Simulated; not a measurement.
# F2Zn4S8, a composed functional: a self-consistent calculation at fixed positions

Program: an electronic-structure code (development build), plane waves with its own PAW datasets. The cell is a known structure type with other elements put in, at an estimated volume. It was generated, and needn't be a real material.

## Input

Lengths are in Å, energies in eV and positions fractional. Keys for the starting density, mixing and convergence are left out.

```yaml
crystal:
  lattice:
    - [0.0, 5.053057, 5.053057]
    - [5.053057, 0.0, 5.053057]
    - [5.053057, 5.053057, 0.0]
  atoms:
    - { symbol: F, position: [0.0, 0.0, 0.0] }
    - { symbol: F, position: [0.25, 0.25, 0.25] }
    - { symbol: Zn, position: [0.625, 0.625, 0.625] }
    - { symbol: Zn, position: [0.125, 0.625, 0.625] }
    - { symbol: Zn, position: [0.625, 0.625, 0.125] }
    - { symbol: Zn, position: [0.625, 0.125, 0.625] }
    - { symbol: S, position: [0.3821, 0.3821, 0.3821] }
    - { symbol: S, position: [0.3963, 0.8679, 0.8679] }
    - { symbol: S, position: [0.3821, 0.3821, 0.8537] }
    - { symbol: S, position: [0.8679, 0.3963, 0.8679] }
    - { symbol: S, position: [0.8537, 0.3821, 0.3821] }
    - { symbol: S, position: [0.8679, 0.8679, 0.8679] }
    - { symbol: S, position: [0.3821, 0.8537, 0.3821] }
    - { symbol: S, position: [0.8679, 0.8679, 0.3963] }
kpoints:
  mp_grid: { grid: [3, 3, 3], shift: [0.0, 0.0, 0.0] }
magnetization:
  spin_polarized: false
scf:
  occupations: { method: fermi_dirac, width: 0.0308 }
  lower_state_search: "off"
hamiltonian:
  pseudopotentials: { kind: paw }
  xc: { exchange: { b88: 0.64, rpw86: 0.36 }, correlation: lyp }
basis:
  ecutwfc: 420
```

## Result

- Free energy: -22246.4354 eV per cell, -1589.0311 eV per atom (its zero depends on the PAW datasets)
- Energy extrapolated to zero smearing: -22246.4000 eV per cell
- Valence electrons: 110
- k-points at the start of the run: 4
- Spin: not polarised

Electrons near each atom are the smooth valence density's integral over a sphere (radii in Å: F 0.96, Zn 1.40, S 1.32). The spheres may overlap, only waves up to 11 Å⁻¹ are summed, and the values aren't ionic charges.

| Atom | Electrons |
|---|---|
| F 1 | 6.52 |
| F 2 | 6.52 |
| Zn 3 | 11.41 |
| Zn 4 | 11.41 |
| Zn 5 | 11.41 |
| Zn 6 | 11.41 |
| S 7 | 5.12 |
| S 8 | 5.12 |
| S 9 | 5.12 |
| S 10 | 5.12 |
| S 11 | 5.12 |
| S 12 | 5.12 |
| S 13 | 5.12 |
| S 14 | 5.12 |

Long-wave Fourier components of the smooth valence density, as its integral over the cell times exp(-iG·r), in electrons:

| h k l | d, Å | Re | Im |
|---|---|---|---|
| 0 0 1 | 5.835 | -10.4 | 10.4 |
| 0 1 0 | 5.835 | -10.4 | 10.4 |
| 1 0 0 | 5.835 | -10.4 | 10.4 |
| 1 1 1 | 5.835 | -10.4 | -10.4 |
| 0 1 -1 | 3.573 | 11.6 | 0.00 |
| 1 0 -1 | 3.573 | 11.6 | 0.00 |
| 1 1 2 | 3.573 | 11.6 | 0.00 |
| 1 -1 0 | 3.573 | 11.6 | 0.00 |
| 1 2 1 | 3.573 | 11.6 | 0.00 |
| 2 1 1 | 3.573 | 11.6 | 0.00 |
| 0 1 2 | 3.047 | 17.1 | 17.1 |
| 0 2 1 | 3.047 | 17.1 | 17.1 |
| 1 0 2 | 3.047 | 17.1 | 17.1 |
| 1 1 -1 | 3.047 | 17.1 | -17.1 |

This state isn't known to be the ground state.
